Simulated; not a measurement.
# Se2Sb2, r2SCANh: a self-consistent calculation at fixed positions

Program: an electronic-structure code (development build), plane waves with its own PAW datasets. The cell is a known structure type with other elements put in, at an estimated volume. It was generated, and needn't be a real material.

## Input

Lengths are in Å, energies in eV and positions fractional. Keys for the starting density, mixing and convergence are left out.

```yaml
crystal:
  lattice:
    - [2.206381, 3.821562, 0.0]
    - [-2.206381, 3.821562, 0.0]
    - [0.0, 0.0, 5.861935]
  atoms:
    - { symbol: Se, position: [0.0, 0.0, 0.0] }
    - { symbol: Se, position: [0.0, 0.0, 0.5] }
    - { symbol: Sb, position: [0.3333, 0.3334, 0.25] }
    - { symbol: Sb, position: [0.6666, 0.6667, 0.75] }
kpoints:
  mp_grid: { grid: [3, 3, 2], shift: [0, 0, 0] }
magnetization:
  spin_polarized: false
scf:
  occupations: { method: fermi_dirac }
hamiltonian:
  pseudopotentials: { kind: paw }
  xc: r2scanh
basis:
  ecutwfc: 500
```

## Result

The hybrid ran on the mesh above. Its free energy and density were then corrected to a 5×5×3 mesh, by adding the change that an r2SCAN run showed between the two meshes.

- Free energy: -23951.6417 eV per cell, -5987.9104 eV per atom (its zero depends on the PAW datasets)
- Valence electrons: 62
- k-points at the start of the run: 8
- Spin: not polarised

Electrons near each atom are the smooth valence density's integral over a sphere (radii in Å: Se 1.40, Sb 1.40). The spheres may overlap, only waves up to 11 Å⁻¹ are summed, and the values aren't ionic charges.

| Atom | Electrons |
|---|---|
| Se 1 | 14.97 |
| Se 2 | 14.97 |
| Sb 3 | 12.94 |
| Sb 4 | 12.94 |

Long-wave Fourier components of the smooth valence density, as its integral over the cell times exp(-iG·r), in electrons:

| h k l | d, Å | Re | Im |
|---|---|---|---|
| 0 1 0 | 3.822 | 14.3 | 0.00 |
| 1 0 0 | 3.822 | 14.3 | 0.00 |
| 1 1 0 | 3.822 | 14.3 | 0.00 |
| 0 1 1 | 3.201 | -16.1 | 0.01 |
| 0 1 -1 | 3.201 | 16.1 | -0.01 |
| 1 0 1 | 3.201 | -16.1 | -0.01 |
| 1 0 -1 | 3.201 | 16.1 | 0.01 |
| 1 1 1 | 3.201 | 16.1 | 0.00 |
| 1 1 -1 | 3.201 | -16.1 | 0.00 |
| 0 0 2 | 2.931 | 4.11 | 0.00 |
| 0 1 2 | 2.326 | 24.8 | 0.00 |
| 0 1 -2 | 2.326 | 24.8 | 0.00 |
| 1 0 2 | 2.326 | 24.8 | 0.00 |
| 1 0 -2 | 2.326 | 24.8 | 0.00 |

This state isn't known to be the ground state.
